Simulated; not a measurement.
# Cs3GaF6, r2SCAN: a self-consistent calculation at fixed positions

Program: an electronic-structure code (development build), plane waves with its own PAW datasets. The cell is strained, with displaced atoms. It was generated, and needn't be a real material.

## Input

Lengths are in Å, energies in eV and positions fractional. Keys for the starting density, mixing and convergence are left out.

```yaml
crystal:
  lattice:
    - [0.042983, 4.659337, 4.78022]
    - [4.705276, 0.043405, 4.779798]
    - [4.755236, 4.708875, -0.006554]
  atoms:
    - { symbol: Cs, position: [0.742933, 0.745175, 0.765274] }
    - { symbol: Cs, position: [0.216207, 0.261103, 0.261201] }
    - { symbol: Cs, position: [0.011335, 0.98098, 0.002865] }
    - { symbol: Ga, position: [0.495548, 0.507615, 0.504983] }
    - { symbol: F, position: [0.290719, 0.698368, 0.698673] }
    - { symbol: F, position: [0.714682, 0.323144, 0.659732] }
    - { symbol: F, position: [0.72383, 0.278631, 0.294982] }
    - { symbol: F, position: [0.299514, 0.688769, 0.30424] }
    - { symbol: F, position: [0.703595, 0.694759, 0.295012] }
    - { symbol: F, position: [0.285076, 0.274939, 0.722634] }
kpoints:
  mp_grid: { grid: [4, 4, 4], shift: [0.5, 0.5, 0.0] }
magnetization:
  spin_polarized: false
scf:
  occupations: { method: fermi_dirac }
  lower_state_search: "off"
hamiltonian:
  pseudopotentials: { kind: paw }
  xc: r2scan
basis:
  ecutwfc: 500
```

## Result

- Free energy: -25719.0047 eV per cell, -2571.9005 eV per atom (its zero depends on the PAW datasets)
- Energy extrapolated to zero smearing: -25719.0047 eV per cell
- Valence electrons: 82
- k-points at the start of the run: 32
- Spin: not polarised

Electrons near each atom are the smooth valence density's integral over a sphere (radii in Å: Cs 1.40, Ga 1.40, F 0.96). The spheres may overlap, only waves up to 11 Å⁻¹ are summed, and the values aren't ionic charges.

| Atom | Electrons |
|---|---|
| Cs 1 | 6.66 |
| Cs 2 | 6.68 |
| Cs 3 | 6.74 |
| Ga 4 | 13.46 |
| F 5 | 6.77 |
| F 6 | 6.80 |
| F 7 | 6.72 |
| F 8 | 6.76 |
| F 9 | 6.76 |
| F 10 | 6.71 |

Long-wave Fourier components of the smooth valence density, as its integral over the cell times exp(-iG·r), in electrons:

| h k l | d, Å | Re | Im |
|---|---|---|---|
| 0 0 1 | 5.489 | -17.5 | -0.40 |
| 1 1 1 | 5.479 | -17.5 | 0.06 |
| 1 0 0 | 5.411 | -13.5 | -0.43 |
| 0 1 0 | 5.410 | -17.6 | 0.85 |
| 1 1 0 | 4.783 | 19.8 | -3.33 |
| 0 1 1 | 4.708 | 20.1 | 1.36 |
| 1 0 1 | 4.662 | 21.5 | -2.27 |
| 1 0 -1 | 3.358 | 11.0 | -0.20 |
| 1 2 1 | 3.353 | 12.3 | -3.26 |
| 1 1 2 | 3.346 | 14.2 | -2.75 |
| 0 1 -1 | 3.341 | 14.2 | 0.99 |
| 2 1 1 | 3.336 | 11.8 | -0.24 |
| 1 -1 0 | 3.280 | 12.0 | 1.65 |
| 1 1 -1 | 2.881 | -7.60 | 2.64 |

This state isn't known to be the ground state.
